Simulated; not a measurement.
# ReN2F6, r2SCAN: a self-consistent calculation at fixed positions

Program: an electronic-structure code (development build), plane waves with its own PAW datasets. The cell is strained, with displaced atoms. It was generated, and needn't be a real material.

## Input

Lengths are in Å, energies in eV and positions fractional. Keys for the starting density, mixing and convergence are left out.

```yaml
crystal:
  lattice:
    - [2.94611, 5.232861, 0.172315]
    - [-2.745843, 5.117237, 0.006059]
    - [0.129356, 0.080127, 4.628171]
  atoms:
    - { symbol: Re, position: [0.990128, 0.016245, 0.000374] }
    - { symbol: "N", position: [0.660689, 0.670775, 0.729064] }
    - { symbol: "N", position: [0.32471, 0.348429, 0.298356] }
    - { symbol: F, position: [0.307397, 0.844016, 0.243199] }
    - { symbol: F, position: [0.853933, 0.303766, 0.235505] }
    - { symbol: F, position: [0.834326, 0.846535, 0.234834] }
    - { symbol: F, position: [0.161839, 0.15815, 0.763208] }
    - { symbol: F, position: [0.153537, 0.678, 0.775792] }
    - { symbol: F, position: [0.710622, 0.144395, 0.76499] }
kpoints:
  mp_grid: { grid: [4, 4, 4], shift: [0.5, 0.0, 0.0] }
magnetization:
  spin_polarized: false
scf:
  occupations: { method: fermi_dirac }
  lower_state_search: "off"
hamiltonian:
  pseudopotentials: { kind: paw }
  xc: r2scan
basis:
  ecutwfc: 500
```

## Result

- Free energy: -16490.1409 eV per cell, -1832.2379 eV per atom (its zero depends on the PAW datasets)
- Energy extrapolated to zero smearing: -16489.7879 eV per cell
- Valence electrons: 67
- k-points at the start of the run: 32
- Spin: not polarised

Electrons near each atom are the smooth valence density's integral over a sphere (radii in Å: Re 1.40, N 1.02, F 0.96). The spheres may overlap, only waves up to 11 Å⁻¹ are summed, and the values aren't ionic charges.

| Atom | Electrons |
|---|---|
| Re 1 | 14.41 |
| N 2 | 3.98 |
| N 3 | 3.98 |
| F 4 | 6.63 |
| F 5 | 6.77 |
| F 6 | 6.64 |
| F 7 | 6.66 |
| F 8 | 6.67 |
| F 9 | 6.70 |

Long-wave Fourier components of the smooth valence density, as its integral over the cell times exp(-iG·r), in electrons:

| h k l | d, Å | Re | Im |
|---|---|---|---|
| 1 1 0 | 5.170 | 16.2 | -0.28 |
| 1 0 0 | 5.062 | 17.4 | 0.55 |
| 0 1 0 | 4.901 | 16.4 | -0.86 |
| 0 0 1 | 4.620 | 12.6 | 0.06 |
| 1 0 1 | 3.531 | 13.2 | 1.30 |
| 1 1 1 | 3.503 | 7.88 | -0.59 |
| 0 1 -1 | 3.419 | 7.40 | -0.09 |
| 1 1 -1 | 3.390 | 12.9 | 0.17 |
| 0 1 1 | 3.308 | 12.5 | -0.47 |
| 1 0 -1 | 3.306 | 8.16 | 0.89 |
| 2 1 0 | 2.998 | 3.77 | 1.16 |
| 1 2 0 | 2.898 | 3.17 | -2.13 |
| 1 -1 0 | 2.841 | 3.61 | 3.88 |
| 2 2 0 | 2.585 | -9.92 | -0.61 |

This state isn't known to be the ground state.
